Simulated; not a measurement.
# YNiSb, PBE: a self-consistent calculation at fixed positions

Program: an electronic-structure code (development build), plane waves with its own PAW datasets. The cell is a known structure type with other elements put in, at an estimated volume. It was generated, and needn't be a real material.

## Input

Lengths are in Å, energies in eV and positions fractional. Keys for the starting density, mixing and convergence are left out.

```yaml
crystal:
  lattice:
    - [0.0, 3.13372, 3.13372]
    - [3.13372, 0.0, 3.13372]
    - [3.13372, 3.13372, 0.0]
  atoms:
    - { symbol: "Y", position: [0.5, 0.5, 0.5] }
    - { symbol: Ni, position: [0.25, 0.25, 0.25] }
    - { symbol: Sb, position: [0.0, 0.0, 0.0] }
kpoints:
  mp_grid: { grid: [5, 5, 5], shift: [0.0, 0.0, 0.0] }
magnetization:
  spin_polarized: false
scf:
  occupations: { method: fermi_dirac }
  lower_state_search: "off"
hamiltonian:
  pseudopotentials: { kind: paw }
  xc: pbe
basis:
  ecutwfc: 420
```

## Result

- Free energy: -16175.5603 eV per cell, -5391.8534 eV per atom (its zero depends on the PAW datasets)
- Energy extrapolated to zero smearing: -16175.5565 eV per cell
- Valence electrons: 44
- k-points at the start of the run: 10
- Spin: not polarised

Electrons near each atom are the smooth valence density's integral over a sphere (radii in Å: Y 1.40, Ni 1.38, Sb 1.40). The spheres may overlap, only waves up to 11 Å⁻¹ are summed, and the values aren't ionic charges.

| Atom | Electrons |
|---|---|
| Y 1 | 9.08 |
| Ni 2 | 17.87 |
| Sb 3 | 13.31 |

Long-wave Fourier components of the smooth valence density, as its integral over the cell times exp(-iG·r), in electrons:

| h k l | d, Å | Re | Im |
|---|---|---|---|
| 0 1 0 | 3.619 | 3.84 | -14.8 |
| 1 0 0 | 3.619 | 3.84 | -14.8 |
| 0 0 1 | 3.619 | 3.84 | -14.8 |
| 1 1 1 | 3.619 | 3.84 | 14.8 |
| 0 1 1 | 3.134 | 0.81 | 0.00 |
| 1 0 1 | 3.134 | 0.81 | 0.00 |
| 1 1 0 | 3.134 | 0.81 | 0.00 |
| 1 -1 0 | 2.216 | 21.3 | 0.00 |
| 0 1 -1 | 2.216 | 21.3 | 0.00 |
| 1 0 -1 | 2.216 | 21.3 | 0.00 |
| 1 2 1 | 2.216 | 21.3 | 0.00 |
| 2 1 1 | 2.216 | 21.3 | 0.00 |
| 1 1 2 | 2.216 | 21.3 | 0.00 |
| 0 2 1 | 1.890 | 2.91 | 9.90 |

This state isn't known to be the ground state.
